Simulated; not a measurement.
# Hf, r2SCAN: a self-consistent calculation at fixed positions

Program: an electronic-structure code (development build), plane waves with its own PAW datasets. The system is an isolated atom, molecule or cluster in a periodic box.

## Input

Lengths are in Å, energies in eV and positions fractional. Keys for the starting density, mixing and convergence are left out.

```yaml
crystal:
  lattice:
    - [9.407602, 0.0, 0.0]
    - [0.0, 8.319194, 0.0]
    - [0.0, 0.0, 9.04254]
  atoms:
    - { symbol: Hf, position: [0.708658, 0.965071, 0.636356] }
kpoints:
  mp_grid: { grid: [1, 1, 1], shift: [0.0, 0.0, 0.0] }
magnetization:
  spin_polarized: false
scf:
  occupations: { method: cold, width: 0.0249 }
  lower_state_search: "off"
hamiltonian:
  pseudopotentials: { kind: paw }
  xc: r2scan
basis:
  ecutwfc: 500
```

## Result

- Free energy: -15725.4391 eV per cell, -15725.4391 eV per atom (its zero depends on the PAW datasets)
- Energy extrapolated to zero smearing: -15725.4337 eV per cell
- Valence electrons: 26
- k-points at the start of the run: 1
- Spin: not polarised

Electrons near each atom are the smooth valence density's integral over a sphere (radii in Å: Hf 1.40). The spheres may overlap, only waves up to 11 Å⁻¹ are summed, and the values aren't ionic charges.

| Atom | Electrons |
|---|---|
| Hf 1 | 23.65 |

Long-wave Fourier components of the smooth valence density, as its integral over the cell times exp(-iG·r), in electrons:

| h k l | d, Å | Re | Im |
|---|---|---|---|
| 1 0 0 | 9.408 | -6.32 | 23.8 |
| 0 0 1 | 9.043 | -16.0 | 18.5 |
| 0 1 0 | 8.319 | 23.6 | 5.28 |
| 1 0 1 | 6.519 | -13.1 | -19.3 |
| 1 0 -1 | 6.519 | 20.9 | -10.2 |
| 1 1 0 | 6.232 | -10.6 | 20.5 |
| 1 -1 0 | 6.232 | -0.93 | 23.1 |
| 0 1 1 | 6.122 | -18.5 | 13.7 |
| 0 1 -1 | 6.122 | -10.9 | -20.2 |
| 1 1 1 | 5.131 | -8.09 | -20.4 |
| 1 1 -1 | 5.131 | 21.4 | -5.11 |
| 1 -1 1 | 5.131 | -16.0 | -15.0 |
| 1 -1 -1 | 5.131 | 17.2 | -13.7 |
| 2 0 0 | 4.704 | -18.7 | -10.7 |

This state isn't known to be the ground state.
